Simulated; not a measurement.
# Si4Ba, revPBE: a self-consistent calculation at fixed positions

Program: an electronic-structure code (development build), plane waves with its own PAW datasets. The cell is a known structure type with other elements put in, at an estimated volume. It was generated, and needn't be a real material.

## Input

Lengths are in Å, energies in eV and positions fractional. Keys for the starting density, mixing and convergence are left out.

```yaml
crystal:
  lattice:
    - [0.0, 4.40919, 0.0]
    - [4.40919, 0.0, 0.0]
    - [2.204595, 2.204595, -5.226244]
  atoms:
    - { symbol: Si, position: [0.75, 0.25, 0.5] }
    - { symbol: Si, position: [0.25, 0.75, 0.5] }
    - { symbol: Si, position: [0.377, 0.377, 0.246] }
    - { symbol: Si, position: [0.623, 0.623, 0.754] }
    - { symbol: Ba, position: [0.0, 0.0, 0.0] }
kpoints:
  mp_grid: { grid: [5, 5, 4], shift: [0.0, 0.0, 0.5] }
magnetization:
  spin_polarized: false
scf:
  occupations: { method: fermi_dirac }
  lower_state_search: "off"
hamiltonian:
  pseudopotentials: { kind: paw }
  xc: revpbe
basis:
  ecutwfc: 420
```

## Result

- Free energy: -8508.5126 eV per cell, -1701.7025 eV per atom (its zero depends on the PAW datasets)
- Energy extrapolated to zero smearing: -8508.4812 eV per cell
- Valence electrons: 26
- k-points at the start of the run: 30
- Spin: not polarised

Electrons near each atom are the smooth valence density's integral over a sphere (radii in Å: Si 1.40, Ba 1.40). The spheres may overlap, only waves up to 11 Å⁻¹ are summed, and the values aren't ionic charges.

| Atom | Electrons |
|---|---|
| Si 1 | 3.26 |
| Si 2 | 3.26 |
| Si 3 | 3.35 |
| Si 4 | 3.35 |
| Ba 5 | 7.46 |

Long-wave Fourier components of the smooth valence density, as its integral over the cell times exp(-iG·r), in electrons:

| h k l | d, Å | Re | Im |
|---|---|---|---|
| 0 0 1 | 5.226 | 1.56 | 0.00 |
| 0 1 0 | 4.062 | 2.46 | 0.00 |
| 0 1 1 | 4.062 | 2.46 | 0.00 |
| 1 0 0 | 4.062 | 2.46 | 0.00 |
| 1 0 1 | 4.062 | 2.46 | 0.00 |
| 1 1 1 | 3.118 | 3.62 | 0.00 |
| 1 -1 0 | 3.118 | 3.62 | 0.00 |
| 0 1 2 | 2.734 | 3.88 | 0.00 |
| 0 1 -1 | 2.734 | 3.88 | 0.00 |
| 1 0 2 | 2.734 | 3.88 | 0.00 |
| 1 0 -1 | 2.734 | 3.88 | 0.00 |
| 1 1 0 | 2.678 | 4.10 | 0.00 |
| 1 1 2 | 2.678 | 4.10 | 0.00 |
| 1 -1 1 | 2.678 | 4.10 | 0.00 |

This state isn't known to be the ground state.
